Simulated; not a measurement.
# Ga2Ni2Mn2, r2SCAN with spin-orbit coupling: a self-consistent calculation at fixed positions

Program: an electronic-structure code (development build), plane waves with its own PAW datasets. The cell is a known structure type with other elements put in, then strained and with its atoms displaced. It was generated, and needn't be a real material.

## Input

Lengths are in Å, energies in eV and positions fractional. Keys for the starting density, mixing and convergence are left out.

```yaml
crystal:
  lattice:
    - [4.251717, -0.002382, -4.5e-05]
    - [-2.127922, 3.655182, 0.037814]
    - [-5.8e-05, 0.056222, 5.436514]
  atoms:
    - { symbol: Ga, position: [0.337377, 0.696915, 0.742645] }
    - { symbol: Ga, position: [0.641192, 0.308811, 0.267315] }
    - { symbol: Ni, position: [0.363787, 0.648192, 0.267364] }
    - { symbol: Ni, position: [0.670032, 0.307767, 0.730627] }
    - { symbol: Mn, position: [0.975793, 0.008495, 0.935295] }
    - { symbol: Mn, position: [0.007105, 0.035168, 0.446913] }
kpoints:
  mp_grid: { grid: [5, 5, 4], shift: [0.0, 0.0, 0.5] }
magnetization:
  noncollinear: true
  spin_orbit: true
scf:
  occupations: { method: fermi_dirac, width: 0.1089 }
hamiltonian:
  pseudopotentials: { kind: paw_fr }
  xc: r2scan
basis:
  ecutwfc: 500
```

## Result

- Free energy: -27066.1880 eV per cell, -4511.0313 eV per atom (its zero depends on the PAW datasets)
- Energy extrapolated to zero smearing: -27065.9671 eV per cell
- Valence electrons: 92
- k-points at the start of the run: 50
- Spin: spinor wavefunctions, with every site's spin moment under 0.01 μB

Electrons near each atom are the smooth valence density's integral over a sphere (radii in Å: Ga 1.40, Ni 1.38, Mn 1.40). The spheres may overlap, only waves up to 11 Å⁻¹ are summed, and the values aren't ionic charges.

| Atom | Electrons |
|---|---|
| Ga 1 | 12.33 |
| Ga 2 | 12.34 |
| Ni 3 | 17.75 |
| Ni 4 | 17.78 |
| Mn 5 | 14.31 |
| Mn 6 | 14.41 |

Long-wave Fourier components of the smooth valence density, as the integral over the cell of the density times exp(-iG·r), in electrons:

| h k l | d, Å | Re | Im |
|---|---|---|---|
| 0 0 1 | 5.436 | -5.90 | 0.94 |
| 1 -1 0 | 3.677 | -1.36 | 6.69 |
| 1 0 0 | 3.673 | -5.42 | 2.28 |
| 0 1 0 | 3.653 | 1.88 | -5.04 |
| 0 1 1 | 3.062 | 7.94 | 7.03 |
| 1 -1 -1 | 3.060 | -6.65 | 7.18 |
| 1 0 1 | 3.058 | -5.93 | 5.24 |
| 1 -1 1 | 3.031 | 10.3 | -6.00 |
| 1 0 -1 | 3.029 | 10.4 | -2.88 |
| 0 1 -1 | 3.003 | -4.08 | -1.86 |
| 0 0 2 | 2.718 | -28.0 | 13.9 |
| 0 1 2 | 2.203 | 26.4 | 9.48 |
| 1 -1 -2 | 2.196 | 34.1 | -11.2 |
| 1 0 2 | 2.196 | 34.5 | 9.90 |

A later search on this cell and these settings reached a state 636 meV per atom lower, so the state above isn't the ground state.
